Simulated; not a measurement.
# Si2Nd2Pt2, a composed functional +U: a self-consistent calculation at fixed positions

Program: an electronic-structure code (development build), plane waves with its own PAW datasets. The cell is a known structure type with other elements put in, at an estimated volume. It was generated, and needn't be a real material.

## Input

Lengths are in Å, energies in eV and positions fractional. Keys for the starting density, mixing and convergence are left out.

```yaml
crystal:
  lattice:
    - [4.36983, 0.0, 0.0]
    - [-2.184915, 3.784385, 0.0]
    - [0.0, 0.0, 7.581137]
  atoms:
    - { symbol: Si, position: [0.3333, 0.6667, 0.75] }
    - { symbol: Si, position: [0.6666, 0.3333, 0.25] }
    - { symbol: Nd, position: [0.0, 0.0, 0.0] }
    - { symbol: Nd, position: [0.0, 0.0, 0.5] }
    - { symbol: Pt, position: [0.3333, 0.6667, 0.25] }
    - { symbol: Pt, position: [0.6666, 0.3333, 0.75] }
kpoints:
  mp_grid: { grid: [5, 5, 3], shift: [0.0, 0.0, 0.0] }
magnetization:
  spin_polarized: false
scf:
  occupations: { method: fermi_dirac }
hamiltonian:
  pseudopotentials: { kind: paw }
  xc: { exchange: r2scan, correlation: pbesol }
  hubbard:
    projectors: all-electron-ortho-atomic
    sites: [{ species: Nd, l: f, u_eff: 3.58 }]
basis:
  ecutwfc: 500
```

## Result

- Free energy: -41093.0560 eV per cell, -6848.8427 eV per atom (its zero depends on the PAW datasets)
- Energy extrapolated to zero smearing: -41092.9351 eV per cell
- Valence electrons: 72
- k-points at the start of the run: 38 (the crystal's symmetry wasn't imposed)
- Spin: not polarised

Electrons near each atom are the smooth valence density's integral over a sphere (radii in Å: Si 1.40, Nd 1.40, Pt 1.40). The spheres may overlap, only waves up to 11 Å⁻¹ are summed, and the values aren't ionic charges.

| Atom | Electrons |
|---|---|
| Si 1 | 3.48 |
| Si 2 | 3.48 |
| Nd 3 | 11.54 |
| Nd 4 | 11.54 |
| Pt 5 | 17.14 |
| Pt 6 | 17.14 |

Eigenvalues of the Hubbard occupation matrices (for one spin):

- Nd 3 4f: 0.01 0.01 0.01 0.01 0.02 0.70 0.97
- Nd 4 4f: 0.01 0.01 0.01 0.01 0.02 0.70 0.97

Long-wave Fourier components of the smooth valence density, as the integral over the cell of the density times exp(-iG·r), in electrons:

| h k l | d, Å | Re | Im |
|---|---|---|---|
| 0 0 2 | 3.791 | -13.0 | 0.00 |
| 0 1 0 | 3.784 | 1.91 | 0.00 |
| 1 0 0 | 3.784 | 1.91 | 0.00 |
| 1 -1 0 | 3.784 | 1.91 | 0.00 |
| 0 1 1 | 3.386 | 18.4 | 0.00 |
| 0 1 -1 | 3.386 | -18.4 | 0.00 |
| 1 0 1 | 3.386 | -18.4 | -0.01 |
| 1 0 -1 | 3.386 | 18.4 | 0.01 |
| 1 -1 1 | 3.386 | 18.4 | 0.01 |
| 1 -1 -1 | 3.386 | -18.4 | -0.01 |
| 0 1 2 | 2.678 | 21.6 | 0.00 |
| 0 1 -2 | 2.678 | 21.6 | 0.00 |
| 1 0 2 | 2.678 | 21.6 | 0.00 |
| 1 0 -2 | 2.678 | 21.6 | 0.00 |

This state isn't known to be the ground state. Spin polarisation was switched off, and a magnetic state may lie much lower.
